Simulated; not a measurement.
# O2N4H8C2, r2SCAN: a self-consistent calculation at fixed positions

Program: an electronic-structure code (development build), plane waves with its own PAW datasets. The cell is a slab in vacuum. It was generated, and needn't be a real material.

## Input

Lengths are in Å, energies in eV and positions fractional. Keys for the starting density, mixing and convergence are left out.

```yaml
crystal:
  lattice:
    - [7.118338, 0.0, 0.0]
    - [-2.297527, 6.49595, 0.0]
    - [0.0, 0.0, 19.37369993]
  atoms:
    - { symbol: O, position: [0.579896, 0.922272, 0.46166117] }
    - { symbol: O, position: [0.12672, 0.356441, 0.49073682] }
    - { symbol: "N", position: [0.838524, 0.930954, 0.52712448] }
    - { symbol: "N", position: [0.954593, 0.542662, 0.47201811] }
    - { symbol: "N", position: [0.558179, 0.649464, 0.52631864] }
    - { symbol: "N", position: [0.360747, 0.124409, 0.53826359] }
    - { symbol: H, position: [0.920173, 0.084208, 0.50927167] }
    - { symbol: H, position: [0.936096, 0.552118, 0.52144236] }
    - { symbol: H, position: [0.412251, 0.572591, 0.51053504] }
    - { symbol: H, position: [0.441345, 0.053884, 0.52071237] }
    - { symbol: H, position: [0.905213, 0.862826, 0.56077059] }
    - { symbol: H, position: [0.893744, 0.613528, 0.43873912] }
    - { symbol: H, position: [0.623953, 0.581715, 0.56126088] }
    - { symbol: H, position: [0.299338, 0.194768, 0.50565937] }
    - { symbol: C, position: [0.658883, 0.841509, 0.50416238] }
    - { symbol: C, position: [0.054915, 0.447729, 0.44958272] }
kpoints:
  mp_grid: { grid: [3, 3, 1], shift: [0.0, 0.5, 0.0] }
magnetization:
  spin_polarized: false
scf:
  occupations: { method: cold, width: 0.0202 }
  lower_state_search: "off"
hamiltonian:
  pseudopotentials: { kind: paw }
  xc: r2scan
efield:
  axis: 3
  dipole_correction: true
basis:
  ecutwfc: 500
```

## Result

- Free energy: -3302.1732 eV per cell, -206.3858 eV per atom (its zero depends on the PAW datasets)
- Energy extrapolated to zero smearing: -3302.1728 eV per cell
- Valence electrons: 48
- k-points at the start of the run: 5
- Spin: not polarised

Electrons near each atom are the smooth valence density's integral over a sphere (radii in Å: O 0.95, N 1.02, H 0.66, C 1.06). The spheres may overlap, only waves up to 11 Å⁻¹ are summed, and the values aren't ionic charges.

| Atom | Electrons |
|---|---|
| O 1 | 6.01 |
| O 2 | 5.95 |
| N 3 | 5.68 |
| N 4 | 5.94 |
| N 5 | 5.62 |
| N 6 | 5.13 |
| H 7 | 0.83 |
| H 8 | 1.03 |
| H 9 | 0.89 |
| H 10 | 1.14 |
| H 11 | 0.96 |
| H 12 | 0.99 |
| H 13 | 0.95 |
| H 14 | 1.03 |
| C 15 | 5.86 |
| C 16 | 5.48 |

Long-wave Fourier components of the smooth valence density, as its integral over the cell times exp(-iG·r), in electrons:

| h k l | d, Å | Re | Im |
|---|---|---|---|
| 0 0 1 | 19.374 | -46.5 | -0.16 |
| 0 0 2 | 9.687 | 42.2 | 0.27 |
| 1 0 0 | 6.711 | 0.02 | 4.28 |
| 0 1 0 | 6.496 | 0.28 | 4.15 |
| 0 0 3 | 6.458 | -35.8 | -0.28 |
| 1 0 1 | 6.341 | 0.03 | -6.25 |
| 1 0 -1 | 6.341 | -0.08 | -2.05 |
| 0 1 1 | 6.159 | -0.34 | -1.94 |
| 0 1 -1 | 6.159 | -0.21 | -6.06 |
| 1 -1 0 | 5.716 | 2.19 | 12.0 |
| 1 0 2 | 5.516 | -0.06 | 7.64 |
| 1 0 -2 | 5.516 | 0.13 | -0.14 |
| 1 -1 1 | 5.482 | -0.41 | -7.61 |
| 1 -1 -1 | 5.482 | -4.08 | -15.9 |

This state isn't known to be the ground state.
